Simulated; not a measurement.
# Se2K2Ti2, a composed functional: a self-consistent calculation at fixed positions

Program: an electronic-structure code (development build), plane waves with its own PAW datasets. The cell is a known structure type with other elements put in, at an estimated volume. It was generated, and needn't be a real material.

## Input

Lengths are in Å, energies in eV and positions fractional. Keys for the starting density, mixing and convergence are left out.

```yaml
crystal:
  lattice:
    - [4.232858, 0.0, 0.0]
    - [-2.116429, 3.665766, 0.0]
    - [0.0, 0.0, 9.660637]
  atoms:
    - { symbol: Se, position: [0.3333, 0.6667, 0.25], spin: 0.0 }
    - { symbol: Se, position: [0.6666, 0.3333, 0.75], spin: 0.0 }
    - { symbol: K, position: [0.0, 0.0, 0.0], spin: 0.0 }
    - { symbol: K, position: [0.0, 0.0, 0.5], spin: 0.0 }
    - { symbol: Ti, position: [0.3333, 0.6667, 0.75], spin: 1.0 }
    - { symbol: Ti, position: [0.6666, 0.3333, 0.25], spin: -1.0 }
kpoints:
  mp_grid: { grid: [3, 3, 1], shift: [0, 0, 0] }
magnetization:
  spin_polarized: true
scf:
  occupations: { method: fermi_dirac }
hamiltonian:
  pseudopotentials: { kind: paw }
  xc:
    exchange: hjs_pbesol
    correlation: pbesol
    exx: { coeff: 0.287, omega: 0.189 }
basis:
  ecutwfc: 420
```

## Result

The hybrid ran on the mesh above. Its free energy and density were then corrected to a 5×5×2 mesh, by adding the change that a PBEsol run showed between the two meshes.

- Free energy: -18895.9985 eV per cell, -3149.3331 eV per atom (its zero depends on the PAW datasets)
- Valence electrons: 74
- Spin: collinear
- Total spin moment of the cell: about 0.0 μB

Electrons near each atom are the smooth valence density's integral over a sphere (radii in Å: Se 1.40, K 1.40, Ti 1.40). The spheres may overlap, only waves up to 11 Å⁻¹ are summed, and the values aren't ionic charges. The spin moments are the program's own, from other spheres that don't overlap.

| Atom | Electrons | Spin moment, μB |
|---|---|---|
| Se 1 | 15.34 | 0.04 |
| Se 2 | 15.34 | -0.04 |
| K 3 | 7.86 | 0.02 |
| K 4 | 7.86 | -0.02 |
| Ti 5 | 11.05 | 1.66 |
| Ti 6 | 11.05 | -1.66 |

Long-wave Fourier components of the smooth valence density, as its integral over the cell times exp(-iG·r), in electrons:

| h k l | d, Å | Re | Im |
|---|---|---|---|
| 0 0 2 | 4.830 | -32.7 | 0.09 |
| 0 1 0 | 3.666 | -9.05 | 0.00 |
| 1 0 0 | 3.666 | -9.06 | -0.02 |
| 1 -1 0 | 3.666 | -9.06 | -0.02 |
| 0 1 1 | 3.427 | 6.48 | 0.00 |
| 0 1 -1 | 3.427 | -6.48 | 0.00 |
| 1 0 1 | 3.427 | -6.45 | -0.02 |
| 1 0 -1 | 3.427 | 6.49 | -0.03 |
| 1 -1 1 | 3.427 | 6.45 | 0.02 |
| 1 -1 -1 | 3.427 | -6.49 | 0.03 |
| 0 1 2 | 2.920 | 27.8 | 0.00 |
| 0 1 -2 | 2.920 | 27.8 | 0.00 |
| 1 0 2 | 2.920 | 27.8 | 0.06 |
| 1 0 -2 | 2.920 | 27.8 | -0.02 |

This state isn't known to be the ground state.
